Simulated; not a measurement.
# NaLa3, r2SCAN: a self-consistent calculation at fixed positions

Program: an electronic-structure code (development build), plane waves with its own PAW datasets. The cell is a known structure type with other elements put in, then strained and with its atoms displaced. It was generated, and needn't be a real material.

## Input

Lengths are in Å, energies in eV and positions fractional. Keys for the starting density, mixing and convergence are left out.

```yaml
crystal:
  lattice:
    - [4.923263, 0.058752, -0.00609]
    - [0.058752, 5.018365, 0.02777]
    - [-0.00609, 0.02777, 5.050175]
  atoms:
    - { symbol: Na, position: [0.99778, 0.973848, 0.986082] }
    - { symbol: La, position: [0.989873, 0.503055, 0.489455] }
    - { symbol: La, position: [0.516606, 0.98835, 0.482551] }
    - { symbol: La, position: [0.500777, 0.481111, 0.984863] }
kpoints:
  mp_grid: { grid: [4, 4, 4], shift: [0.5, 0.5, 0.5] }
magnetization:
  spin_polarized: false
scf:
  occupations: { method: fermi_dirac }
  lower_state_search: "off"
hamiltonian:
  pseudopotentials: { kind: paw }
  xc: r2scan
basis:
  ecutwfc: 500
```

## Result

- Free energy: -20281.4743 eV per cell, -5070.3686 eV per atom (its zero depends on the PAW datasets)
- Energy extrapolated to zero smearing: -20281.3908 eV per cell
- Valence electrons: 42
- k-points at the start of the run: 32
- Spin: not polarised

Electrons near each atom are the smooth valence density's integral over a sphere (radii in Å: Na 1.40, La 1.40). The spheres may overlap, only waves up to 11 Å⁻¹ are summed, and the values aren't ionic charges.

| Atom | Electrons |
|---|---|
| Na 1 | 8.45 |
| La 2 | 8.34 |
| La 3 | 8.33 |
| La 4 | 8.32 |

Long-wave Fourier components of the smooth valence density, as its integral over the cell times exp(-iG·r), in electrons:

| h k l | d, Å | Re | Im |
|---|---|---|---|
| 0 0 1 | 5.050 | 0.45 | 0.09 |
| 0 1 0 | 5.017 | 0.41 | 1.10 |
| 1 0 0 | 4.922 | 0.60 | 1.38 |
| 0 1 1 | 3.579 | 1.99 | 0.00 |
| 1 1 0 | 3.556 | 1.89 | 1.75 |
| 0 1 -1 | 3.540 | 2.05 | 0.17 |
| 1 0 -1 | 3.530 | 1.98 | -1.07 |
| 1 0 1 | 3.520 | 2.12 | -0.35 |
| 1 -1 0 | 3.473 | 2.16 | -1.19 |
| 1 1 1 | 2.916 | 17.4 | 3.20 |
| 1 1 -1 | 2.899 | 17.6 | 0.07 |
| 1 -1 -1 | 2.874 | 17.0 | -3.28 |
| 1 -1 1 | 2.849 | 17.1 | -0.21 |
| 0 0 2 | 2.525 | 14.3 | 2.57 |

This state isn't known to be the ground state.
